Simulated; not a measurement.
# Mn3Mg3Pt3, a composed functional: a self-consistent calculation at fixed positions

Program: an electronic-structure code (development build), plane waves with its own PAW datasets. The cell is a known structure type with other elements put in, then strained and with its atoms displaced. It was generated, and needn't be a real material.

## Input

Lengths are in Å, energies in eV and positions fractional. Keys for the starting density, mixing and convergence are left out.

```yaml
crystal:
  lattice:
    - [6.58342, -0.352978, -0.021751]
    - [-3.597398, 6.068891, -0.0358]
    - [-0.01193, -0.029562, 3.844437]
  atoms:
    - { symbol: Mn, position: [0.582714, 0.004805, 0.023658] }
    - { symbol: Mn, position: [0.405246, 0.432409, 0.044953] }
    - { symbol: Mn, position: [0.030235, 0.602901, 0.006416] }
    - { symbol: Mg, position: [0.226507, 0.01719, 0.464775] }
    - { symbol: Mg, position: [0.766267, 0.756428, 0.539924] }
    - { symbol: Mg, position: [0.993417, 0.228563, 0.494074] }
    - { symbol: Pt, position: [0.053244, 0.048931, 0.027395] }
    - { symbol: Pt, position: [0.634274, 0.308751, 0.488944] }
    - { symbol: Pt, position: [0.273528, 0.619056, 0.46536] }
kpoints:
  mp_grid: { grid: [4, 3, 5], shift: [0.0, 0.0, 0.5] }
magnetization:
  spin_polarized: false
scf:
  occupations: { method: fermi_dirac }
  lower_state_search: "off"
hamiltonian:
  pseudopotentials: { kind: paw }
  xc: { exchange: r2scan, correlation: pbe }
basis:
  ecutwfc: 500
```

## Result

- Free energy: -55086.0093 eV per cell, -6120.6677 eV per atom (its zero depends on the PAW datasets)
- Energy extrapolated to zero smearing: -55085.7805 eV per cell
- Valence electrons: 129
- k-points at the start of the run: 31
- Spin: not polarised

Electrons near each atom are the smooth valence density's integral over a sphere (radii in Å: Mn 1.40, Mg 1.40, Pt 1.40). The spheres may overlap, only waves up to 11 Å⁻¹ are summed, and the values aren't ionic charges.

| Atom | Electrons |
|---|---|
| Mn 1 | 14.02 |
| Mn 2 | 14.38 |
| Mn 3 | 14.31 |
| Mg 4 | 10.12 |
| Mg 5 | 9.16 |
| Mg 6 | 9.71 |
| Pt 7 | 17.46 |
| Pt 8 | 17.02 |
| Pt 9 | 17.17 |

Long-wave Fourier components of the smooth valence density, as its integral over the cell times exp(-iG·r), in electrons:

| h k l | d, Å | Re | Im |
|---|---|---|---|
| 1 -1 0 | 5.999 | 0.94 | 0.93 |
| 0 1 0 | 5.867 | -1.34 | -7.51 |
| 1 0 0 | 5.483 | 3.53 | -11.7 |
| 0 0 1 | 3.844 | -1.38 | -11.7 |
| 1 -2 0 | 3.526 | 15.6 | 4.33 |
| 2 -1 0 | 3.278 | 15.2 | -3.95 |
| 0 1 -1 | 3.239 | 10.7 | 2.45 |
| 1 -1 1 | 3.238 | 5.89 | 2.71 |
| 1 -1 -1 | 3.235 | 3.47 | 2.80 |
| 1 1 0 | 3.213 | 12.7 | 13.8 |
| 0 1 1 | 3.192 | 4.54 | 2.68 |
| 1 0 -1 | 3.168 | 10.5 | -6.11 |
| 1 0 1 | 3.127 | -3.25 | -1.86 |
| 2 -2 0 | 2.999 | 16.3 | -1.81 |

This state isn't known to be the ground state.
